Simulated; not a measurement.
# HfLi2F6, r2SCAN: a self-consistent calculation at fixed positions

Program: an electronic-structure code (development build), plane waves with its own PAW datasets. The cell is strained, with displaced atoms. It was generated, and needn't be a real material.

## Input

Lengths are in Å, energies in eV and positions fractional. Keys for the starting density, mixing and convergence are left out.

```yaml
crystal:
  lattice:
    - [2.507524, 4.350955, 0.00182]
    - [-2.509215, 4.351932, 0.004135]
    - [-0.002162, 0.00321, 4.690708]
  atoms:
    - { symbol: Hf, position: [0.041038, 0.952777, 0.985456] }
    - { symbol: Li, position: [0.328269, 0.368876, 0.506507] }
    - { symbol: Li, position: [0.642086, 0.711014, 0.489204] }
    - { symbol: F, position: [0.019154, 0.291375, 0.240348] }
    - { symbol: F, position: [0.660083, 0.979093, 0.252501] }
    - { symbol: F, position: [0.310875, 0.672626, 0.264769] }
    - { symbol: F, position: [0.623355, 0.368995, 0.735986] }
    - { symbol: F, position: [0.308016, 0.039031, 0.73274] }
    - { symbol: F, position: [0.99718, 0.662749, 0.734043] }
kpoints:
  mp_grid: { grid: [4, 4, 4], shift: [0.5, 0.5, 0.5] }
magnetization:
  spin_polarized: false
scf:
  occupations: { method: fermi_dirac }
  lower_state_search: "off"
hamiltonian:
  pseudopotentials: { kind: paw }
  xc: r2scan
basis:
  ecutwfc: 500
```

## Result

- Free energy: -21016.7843 eV per cell, -2335.1983 eV per atom (its zero depends on the PAW datasets)
- Energy extrapolated to zero smearing: -21016.7843 eV per cell
- Valence electrons: 74
- k-points at the start of the run: 32
- Spin: not polarised

Electrons near each atom are the smooth valence density's integral over a sphere (radii in Å: Hf 1.40, Li 1.40, F 0.96). The spheres may overlap, only waves up to 11 Å⁻¹ are summed, and the values aren't ionic charges.

| Atom | Electrons |
|---|---|
| Hf 1 | 24.23 |
| Li 2 | 3.94 |
| Li 3 | 3.63 |
| F 4 | 6.76 |
| F 5 | 6.75 |
| F 6 | 6.83 |
| F 7 | 6.73 |
| F 8 | 6.78 |
| F 9 | 6.80 |

Long-wave Fourier components of the smooth valence density, as its integral over the cell times exp(-iG·r), in electrons:

| h k l | d, Å | Re | Im |
|---|---|---|---|
| 0 0 1 | 4.691 | 14.4 | 1.81 |
| 1 1 0 | 4.351 | 17.7 | 1.22 |
| 0 1 0 | 4.347 | 17.9 | 5.94 |
| 1 0 0 | 4.346 | 17.6 | -8.03 |
| 1 1 1 | 3.192 | 18.1 | 1.20 |
| 0 1 1 | 3.191 | 19.5 | 2.58 |
| 1 0 -1 | 3.188 | 19.2 | -4.48 |
| 1 1 -1 | 3.188 | 20.0 | -1.32 |
| 1 0 1 | 3.188 | 20.6 | -3.09 |
| 0 1 -1 | 3.186 | 18.2 | 5.38 |
| 1 2 0 | 2.512 | -1.98 | 2.57 |
| 2 1 0 | 2.511 | 3.86 | -5.88 |
| 1 -1 0 | 2.508 | 7.04 | -7.92 |
| 0 0 2 | 2.345 | -10.3 | 0.36 |

This state isn't known to be the ground state.
